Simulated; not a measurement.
# Cs2Ni2Cl6, PBE: a self-consistent calculation at fixed positions

Program: an electronic-structure code (development build), plane waves with its own PAW datasets. The cell is strained, with displaced atoms. It was generated, and needn't be a real material.

## Input

Lengths are in Å, energies in eV and positions fractional. Keys for the starting density, mixing and convergence are left out.

```yaml
crystal:
  lattice:
    - [3.611535, 6.135794, 0.017561]
    - [-3.380601, 6.002464, -0.019413]
    - [0.030689, -0.000888, 6.038566]
  atoms:
    - { symbol: Cs, position: [0.335951, 0.320897, 0.760563] }
    - { symbol: Cs, position: [0.673127, 0.668711, 0.246411] }
    - { symbol: Ni, position: [0.995321, 0.989883, 0.98863] }
    - { symbol: Ni, position: [0.990397, 0.017199, 0.489509] }
    - { symbol: Cl, position: [0.158018, 0.146521, 0.23562] }
    - { symbol: Cl, position: [0.843618, 0.305378, 0.756788] }
    - { symbol: Cl, position: [0.688255, 0.163446, 0.252337] }
    - { symbol: Cl, position: [0.85432, 0.835032, 0.746091] }
    - { symbol: Cl, position: [0.151856, 0.706707, 0.260789] }
    - { symbol: Cl, position: [0.307872, 0.854236, 0.734383] }
kpoints:
  mp_grid: { grid: [3, 3, 3], shift: [0.5, 0.0, 0.5] }
magnetization:
  spin_polarized: false
scf:
  occupations: { method: fermi_dirac }
  lower_state_search: "off"
hamiltonian:
  pseudopotentials: { kind: paw }
  xc: pbe
basis:
  ecutwfc: 420
```

## Result

- Free energy: -29508.7372 eV per cell, -2950.8737 eV per atom (its zero depends on the PAW datasets)
- Energy extrapolated to zero smearing: -29508.5265 eV per cell
- Valence electrons: 96
- k-points at the start of the run: 14
- Spin: not polarised

Electrons near each atom are the smooth valence density's integral over a sphere (radii in Å: Cs 1.40, Ni 1.38, Cl 1.28). The spheres may overlap, only waves up to 11 Å⁻¹ are summed, and the values aren't ionic charges.

| Atom | Electrons |
|---|---|
| Cs 1 | 6.70 |
| Cs 2 | 6.70 |
| Ni 3 | 17.46 |
| Ni 4 | 17.51 |
| Cl 5 | 6.23 |
| Cl 6 | 6.24 |
| Cl 7 | 6.23 |
| Cl 8 | 6.24 |
| Cl 9 | 6.25 |
| Cl 10 | 6.22 |

Long-wave Fourier components of the smooth valence density, as its integral over the cell times exp(-iG·r), in electrons:

| h k l | d, Å | Re | Im |
|---|---|---|---|
| 1 0 0 | 6.158 | 35.9 | 1.43 |
| 1 1 0 | 6.066 | 35.5 | 0.16 |
| 0 0 1 | 6.038 | 0.15 | 0.09 |
| 0 1 0 | 5.958 | 36.5 | -0.77 |
| 1 0 1 | 4.330 | 1.88 | -0.12 |
| 1 0 -1 | 4.292 | -1.64 | -0.45 |
| 1 1 -1 | 4.281 | 0.93 | 2.40 |
| 1 1 1 | 4.278 | -2.53 | 1.04 |
| 0 1 -1 | 4.261 | -1.93 | 1.11 |
| 0 1 1 | 4.222 | 1.40 | 1.11 |
| 2 1 0 | 3.559 | 28.5 | 2.12 |
| 1 -1 0 | 3.494 | 28.3 | -0.34 |
| 1 2 0 | 3.444 | 28.2 | -0.67 |
| 2 0 0 | 3.079 | 13.6 | 2.61 |

This state isn't known to be the ground state.
